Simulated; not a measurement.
# SnGeF4N4H8, PBEsol: a self-consistent calculation at fixed positions

Program: an electronic-structure code (development build), plane waves with its own PAW datasets. The cell is a crystal's, with a point defect. It was generated, and needn't be a real material.

## Input

Lengths are in Å, energies in eV and positions fractional. Keys for the starting density, mixing and convergence are left out.

```yaml
crystal:
  lattice:
    - [0.141194, 6.41869, -0.255942]
    - [5.146118, -1.488489, 0.12044]
    - [1.271759, 0.220811, -4.664011]
  atoms:
    - { symbol: Sn, position: [0.993513, 0.989575, 0.99869] }
    - { symbol: Ge, position: [0.506759, 0.006508, 0.992174] }
    - { symbol: F, position: [0.443234, 0.763098, 0.752005] }
    - { symbol: F, position: [0.944065, 0.763611, 0.752751] }
    - { symbol: F, position: [0.053066, 0.241249, 0.247426] }
    - { symbol: F, position: [0.561122, 0.236058, 0.252839] }
    - { symbol: "N", position: [0.307582, 0.210985, 0.768831] }
    - { symbol: "N", position: [0.807464, 0.216404, 0.771785] }
    - { symbol: "N", position: [0.185595, 0.780612, 0.229033] }
    - { symbol: "N", position: [0.709492, 0.781842, 0.222944] }
    - { symbol: H, position: [0.302464, 0.224125, 0.562275] }
    - { symbol: H, position: [0.808551, 0.215206, 0.561924] }
    - { symbol: H, position: [0.198995, 0.776363, 0.427175] }
    - { symbol: H, position: [0.697777, 0.788751, 0.430256] }
    - { symbol: H, position: [0.350192, 0.396991, 0.771948] }
    - { symbol: H, position: [0.855155, 0.404343, 0.776644] }
    - { symbol: H, position: [0.151404, 0.604286, 0.216708] }
    - { symbol: H, position: [0.648412, 0.589092, 0.224268] }
kpoints:
  mp_grid: { grid: [3, 4, 4], shift: [0.0, 0.5, 0.5] }
magnetization:
  spin_polarized: false
scf:
  occupations: { method: fermi_dirac, width: 0.0799 }
  lower_state_search: "off"
hamiltonian:
  pseudopotentials: { kind: paw }
  xc: pbesol
basis:
  ecutwfc: 420
```

## Result

- Free energy: -15049.4878 eV per cell, -836.0827 eV per atom (its zero depends on the PAW datasets)
- Energy extrapolated to zero smearing: -15049.4878 eV per cell
- Valence electrons: 84
- k-points at the start of the run: 24
- Spin: not polarised

Electrons near each atom are the smooth valence density's integral over a sphere (radii in Å: Sn 1.40, Ge 1.40, F 0.96, N 1.02, H 0.66). The spheres may overlap, only waves up to 11 Å⁻¹ are summed, and the values aren't ionic charges.

| Atom | Electrons |
|---|---|
| Sn 1 | 13.22 |
| Ge 2 | 13.39 |
| F 3 | 6.68 |
| F 4 | 6.78 |
| F 5 | 6.73 |
| F 6 | 6.68 |
| N 7 | 5.41 |
| N 8 | 5.39 |
| N 9 | 5.46 |
| N 10 | 5.42 |
| H 11 | 1.00 |
| H 12 | 0.94 |
| H 13 | 1.05 |
| H 14 | 0.96 |
| H 15 | 1.05 |
| H 16 | 1.02 |
| H 17 | 1.14 |
| H 18 | 0.97 |

Long-wave Fourier components of the smooth valence density, as its integral over the cell times exp(-iG·r), in electrons:

| h k l | d, Å | Re | Im |
|---|---|---|---|
| 1 0 0 | 6.134 | 0.28 | 1.44 |
| 0 1 0 | 5.013 | 26.6 | 0.26 |
| 0 0 1 | 4.666 | 22.5 | 0.57 |
| 1 -1 0 | 4.572 | -1.12 | -0.64 |
| 1 0 1 | 4.026 | -0.21 | -0.12 |
| 0 1 1 | 3.944 | 14.3 | 1.64 |
| 1 -1 -1 | 3.468 | -0.87 | 0.15 |
| 1 0 -1 | 3.465 | -1.33 | 2.03 |
| 1 1 0 | 3.432 | -1.16 | 2.28 |
| 1 1 1 | 3.185 | -0.86 | 1.01 |
| 1 -1 1 | 3.095 | -1.33 | -0.27 |
| 2 0 0 | 3.067 | 21.3 | 0.22 |
| 0 1 -1 | 3.055 | 23.5 | -0.35 |
| 2 -1 0 | 3.028 | 20.0 | 0.25 |

This state isn't known to be the ground state.
